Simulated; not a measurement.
# Sb5ReCo, r2SCAN: a self-consistent calculation at fixed positions

Program: an electronic-structure code (development build), plane waves with its own PAW datasets. The cell is a crystal's, with a point defect. It was generated, and needn't be a real material.

## Input

Lengths are in Å, energies in eV and positions fractional. Keys for the starting density, mixing and convergence are left out.

```yaml
crystal:
  lattice:
    - [4.686792, -0.070723, -0.018062]
    - [-0.070723, 4.597316, 0.004346]
    - [-0.029438, 0.007084, 7.113927]
  atoms:
    - { symbol: Sb, position: [0.011064, 0.495566, 0.309745] }
    - { symbol: Re, position: [0.506906, 0.034886, 0.300413] }
    - { symbol: Sb, position: [0.992695, 0.525959, 0.70107] }
    - { symbol: Sb, position: [0.486711, 0.002526, 0.687104] }
    - { symbol: Co, position: [0.01045, 0.036184, 0.495369] }
    - { symbol: Sb, position: [0.482608, 0.508815, 0.974109] }
    - { symbol: Sb, position: [0.984611, 0.017439, 0.012748] }
kpoints:
  mp_grid: { grid: [4, 4, 3], shift: [0.5, 0.5, 0.0] }
magnetization:
  spin_polarized: false
scf:
  occupations: { method: fermi_dirac, width: 0.0622 }
  lower_state_search: "off"
hamiltonian:
  pseudopotentials: { kind: paw }
  xc: r2scan
basis:
  ecutwfc: 500
```

## Result

- Free energy: -48502.2261 eV per cell, -6928.8894 eV per atom (its zero depends on the PAW datasets)
- Energy extrapolated to zero smearing: -48502.1882 eV per cell
- Valence electrons: 107
- k-points at the start of the run: 24
- Spin: not polarised

Electrons near each atom are the smooth valence density's integral over a sphere (radii in Å: Sb 1.40, Re 1.40, Co 1.39). The spheres may overlap, only waves up to 11 Å⁻¹ are summed, and the values aren't ionic charges.

| Atom | Electrons |
|---|---|
| Sb 1 | 13.12 |
| Re 2 | 13.32 |
| Sb 3 | 13.17 |
| Sb 4 | 13.20 |
| Co 5 | 16.81 |
| Sb 6 | 13.03 |
| Sb 7 | 13.07 |

Long-wave Fourier components of the smooth valence density, as its integral over the cell times exp(-iG·r), in electrons:

| h k l | d, Å | Re | Im |
|---|---|---|---|
| 0 0 1 | 7.114 | -7.77 | 0.57 |
| 1 0 0 | 4.685 | 15.0 | -1.87 |
| 0 1 0 | 4.596 | 14.2 | -5.11 |
| 1 0 -1 | 3.927 | -14.1 | 3.82 |
| 1 0 1 | 3.898 | -13.4 | -1.54 |
| 0 1 1 | 3.863 | -18.0 | 0.19 |
| 0 1 -1 | 3.857 | -9.64 | 5.76 |
| 0 0 2 | 3.557 | 2.65 | 2.09 |
| 1 -1 0 | 3.332 | -5.49 | 2.06 |
| 1 1 0 | 3.232 | -5.33 | -0.27 |
| 1 -1 -1 | 3.025 | 14.6 | 2.42 |
| 1 -1 1 | 3.009 | 18.5 | 2.04 |
| 1 1 -1 | 2.947 | 15.1 | 3.62 |
| 1 1 1 | 2.938 | 18.5 | 2.63 |

This state isn't known to be the ground state.
